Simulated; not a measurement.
# Cu4O4H4F4, BLYP: a self-consistent calculation at fixed positions

Program: an electronic-structure code (development build), plane waves with its own PAW datasets. The cell is a known structure type with other elements put in, then strained and with its atoms displaced. It was generated, and needn't be a real material.

## Input

Lengths are in Å, energies in eV and positions fractional. Keys for the starting density, mixing and convergence are left out.

```yaml
crystal:
  lattice:
    - [9.773641, 0.008982, -0.034081]
    - [0.002733, 3.025339, 0.010677]
    - [-0.015716, 0.016179, 4.51774]
  atoms:
    - { symbol: Cu, position: [0.137435, 0.753934, 0.533824] }
    - { symbol: Cu, position: [0.362297, 0.25233, 0.031297] }
    - { symbol: Cu, position: [0.637238, 0.749801, 0.971322] }
    - { symbol: Cu, position: [0.861924, 0.251294, 0.467576] }
    - { symbol: O, position: [0.445027, 0.755405, 0.781859] }
    - { symbol: O, position: [0.051512, 0.250779, 0.291585] }
    - { symbol: O, position: [0.948482, 0.748457, 0.716489] }
    - { symbol: O, position: [0.550386, 0.239822, 0.211597] }
    - { symbol: H, position: [0.940079, 0.742622, 0.900756] }
    - { symbol: H, position: [0.559762, 0.249124, 0.39845] }
    - { symbol: H, position: [0.438993, 0.749619, 0.598034] }
    - { symbol: H, position: [0.062226, 0.253174, 0.098032] }
    - { symbol: F, position: [0.205154, 0.247453, 0.774357] }
    - { symbol: F, position: [0.29848, 0.745775, 0.276385] }
    - { symbol: F, position: [0.705041, 0.251896, 0.726048] }
    - { symbol: F, position: [0.794458, 0.745965, 0.229312] }
kpoints:
  mp_grid: { grid: [2, 6, 4], shift: [0.5, 0.5, 0.0] }
magnetization:
  spin_polarized: false
scf:
  occupations: { method: fermi_dirac, width: 0.1326 }
  lower_state_search: "off"
hamiltonian:
  pseudopotentials: { kind: paw }
  xc: blyp
basis:
  ecutwfc: 420
```

## Result

- Free energy: -32113.4580 eV per cell, -2007.0911 eV per atom (its zero depends on the PAW datasets)
- Energy extrapolated to zero smearing: -32113.0877 eV per cell
- Valence electrons: 132
- k-points at the start of the run: 24
- Spin: not polarised

Electrons near each atom are the smooth valence density's integral over a sphere (radii in Å: Cu 1.40, O 0.95, H 0.66, F 0.96). The spheres may overlap, only waves up to 11 Å⁻¹ are summed, and the values aren't ionic charges.

| Atom | Electrons |
|---|---|
| Cu 1 | 19.05 |
| Cu 2 | 19.10 |
| Cu 3 | 19.03 |
| Cu 4 | 19.08 |
| O 5 | 6.01 |
| O 6 | 5.96 |
| O 7 | 6.01 |
| O 8 | 5.99 |
| H 9 | 1.47 |
| H 10 | 1.43 |
| H 11 | 1.50 |
| H 12 | 1.32 |
| F 13 | 6.76 |
| F 14 | 6.76 |
| F 15 | 6.76 |
| F 16 | 6.76 |

Long-wave Fourier components of the smooth valence density, as its integral over the cell times exp(-iG·r), in electrons:

| h k l | d, Å | Re | Im |
|---|---|---|---|
| 1 0 0 | 9.774 | -0.20 | -0.12 |
| 2 0 0 | 4.887 | -12.7 | 0.43 |
| 0 0 1 | 4.518 | -0.24 | 0.00 |
| 1 0 -1 | 4.112 | -43.2 | -0.46 |
| 1 0 1 | 4.090 | -41.8 | 0.49 |
| 2 0 -1 | 3.329 | -11.6 | -0.05 |
| 2 0 1 | 3.306 | 11.7 | -0.30 |
| 3 0 0 | 3.258 | 0.37 | -0.59 |
| 0 1 0 | 3.025 | 0.09 | 0.04 |
| 1 1 0 | 2.892 | -0.10 | -0.40 |
| 1 -1 0 | 2.889 | -0.21 | -0.24 |
| 3 0 -1 | 2.651 | 41.8 | 0.76 |
| 3 0 1 | 2.634 | 41.8 | 0.42 |
| 2 1 0 | 2.574 | 31.7 | -0.67 |

This state isn't known to be the ground state.
